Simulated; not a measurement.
# TiRb, r2SCAN: a self-consistent calculation at fixed positions

Program: an electronic-structure code (development build), plane waves with its own PAW datasets. The cell is a known structure type with other elements put in, at an estimated volume. It was generated, and needn't be a real material.

## Input

Lengths are in Å, energies in eV and positions fractional. Keys for the starting density, mixing and convergence are left out.

```yaml
crystal:
  lattice:
    - [3.946037, 0.0, 0.0]
    - [0.0, 3.946037, 0.0]
    - [0.0, 0.0, 3.946037]
  atoms:
    - { symbol: Ti, position: [0.5, 0.5, 0.5] }
    - { symbol: Rb, position: [0.0, 0.0, 0.0] }
kpoints:
  mp_grid: { grid: [5, 5, 5], shift: [0.5, 0.5, 0.5] }
magnetization:
  spin_polarized: false
scf:
  occupations: { method: fermi_dirac }
  lower_state_search: "off"
hamiltonian:
  pseudopotentials: { kind: paw }
  xc: r2scan
basis:
  ecutwfc: 500
```

## Result

- Free energy: -5778.4309 eV per cell, -2889.2155 eV per atom (its zero depends on the PAW datasets)
- Energy extrapolated to zero smearing: -5778.3758 eV per cell
- Valence electrons: 21
- k-points at the start of the run: 10
- Spin: not polarised

Electrons near each atom are the smooth valence density's integral over a sphere (radii in Å: Ti 1.40, Rb 1.40). The spheres may overlap, only waves up to 11 Å⁻¹ are summed, and the values aren't ionic charges.

| Atom | Electrons |
|---|---|
| Ti 1 | 10.46 |
| Rb 2 | 7.56 |

Long-wave Fourier components of the smooth valence density, as its integral over the cell times exp(-iG·r), in electrons:

| h k l | d, Å | Re | Im |
|---|---|---|---|
| 0 0 1 | 3.946 | -3.18 | 0.00 |
| 0 1 0 | 3.946 | -3.18 | 0.00 |
| 1 0 0 | 3.946 | -3.18 | 0.00 |
| 0 1 1 | 2.790 | 10.5 | 0.00 |
| 0 1 -1 | 2.790 | 10.5 | 0.00 |
| 1 0 1 | 2.790 | 10.5 | 0.00 |
| 1 0 -1 | 2.790 | 10.5 | 0.00 |
| 1 1 0 | 2.790 | 10.5 | 0.00 |
| 1 -1 0 | 2.790 | 10.5 | 0.00 |
| 1 1 1 | 2.278 | -2.93 | 0.00 |
| 1 1 -1 | 2.278 | -2.93 | 0.00 |
| 1 -1 1 | 2.278 | -2.93 | 0.00 |
| 1 -1 -1 | 2.278 | -2.93 | 0.00 |
| 0 0 2 | 1.973 | 6.83 | 0.00 |

This state isn't known to be the ground state.
